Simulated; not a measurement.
# Os4Ga8, a composed functional: a self-consistent calculation at fixed positions

Program: an electronic-structure code (development build), plane waves with its own PAW datasets. The cell is strained, with displaced atoms. It was generated, and needn't be a real material.

## Input

Lengths are in Å, energies in eV and positions fractional. Keys for the starting density, mixing and convergence are left out.

```yaml
crystal:
  lattice:
    - [-3.838198, 4.742817, 4.323126]
    - [0.124645, -2.544286, 4.627939]
    - [4.190702, 2.561103, 0.126562]
  atoms:
    - { symbol: Os, position: [0.030629, 0.998243, 0.972281] }
    - { symbol: Os, position: [0.500404, 0.475894, 0.528879] }
    - { symbol: Os, position: [0.143192, 0.375964, 0.560056] }
    - { symbol: Os, position: [0.618846, 0.920303, 0.131503] }
    - { symbol: Ga, position: [0.351034, 0.656693, 0.971276] }
    - { symbol: Ga, position: [0.821704, 0.2202, 0.564431] }
    - { symbol: Ga, position: [0.163284, 0.814032, 0.570719] }
    - { symbol: Ga, position: [0.629651, 0.381478, 0.042771] }
    - { symbol: Ga, position: [0.280964, 0.221113, 0.172275] }
    - { symbol: Ga, position: [0.765148, 0.760788, 0.668413] }
    - { symbol: Ga, position: [0.504769, 0.9703, 0.629527] }
    - { symbol: Ga, position: [0.987238, 0.561332, 0.065588] }
kpoints:
  mp_grid: { grid: [3, 4, 4], shift: [0.5, 0.5, 0.0] }
magnetization:
  spin_polarized: false
scf:
  occupations: { method: fermi_dirac }
  lower_state_search: "off"
hamiltonian:
  pseudopotentials: { kind: paw }
  xc: { exchange: { pbe: 0.89, b88: 0.11 }, correlation: lda }
basis:
  ecutwfc: 420
```

## Result

- Free energy: -76450.1782 eV per cell, -6370.8482 eV per atom (its zero depends on the PAW datasets)
- Energy extrapolated to zero smearing: -76450.0957 eV per cell
- Valence electrons: 168
- k-points at the start of the run: 24
- Spin: not polarised

Electrons near each atom are the smooth valence density's integral over a sphere (radii in Å: Os 1.40, Ga 1.40). The spheres may overlap, only waves up to 11 Å⁻¹ are summed, and the values aren't ionic charges.

| Atom | Electrons |
|---|---|
| Os 1 | 14.98 |
| Os 2 | 15.07 |
| Os 3 | 15.06 |
| Os 4 | 14.96 |
| Ga 5 | 12.45 |
| Ga 6 | 12.20 |
| Ga 7 | 12.66 |
| Ga 8 | 12.31 |
| Ga 9 | 12.75 |
| Ga 10 | 12.55 |
| Ga 11 | 12.62 |
| Ga 12 | 12.15 |

Long-wave Fourier components of the smooth valence density, as its integral over the cell times exp(-iG·r), in electrons:

| h k l | d, Å | Re | Im |
|---|---|---|---|
| 1 0 0 | 7.332 | -7.01 | -3.16 |
| 0 1 0 | 5.088 | -2.21 | 2.74 |
| 0 0 1 | 4.798 | 0.47 | 11.4 |
| 1 1 0 | 4.569 | 0.36 | 5.03 |
| 1 0 -1 | 4.120 | 8.19 | -3.88 |
| 1 0 1 | 3.917 | -1.57 | 5.13 |
| 0 1 -1 | 3.890 | 17.2 | 4.65 |
| 1 -1 0 | 3.876 | 2.88 | 8.64 |
| 1 1 -1 | 3.721 | -0.14 | -11.8 |
| 2 0 0 | 3.666 | 5.74 | -20.5 |
| 2 1 0 | 3.255 | -0.42 | -1.65 |
| 1 -1 1 | 3.208 | -1.39 | -11.4 |
| 0 1 1 | 3.193 | -12.3 | 10.1 |
| 1 1 1 | 3.009 | 4.74 | 10.6 |

This state isn't known to be the ground state.
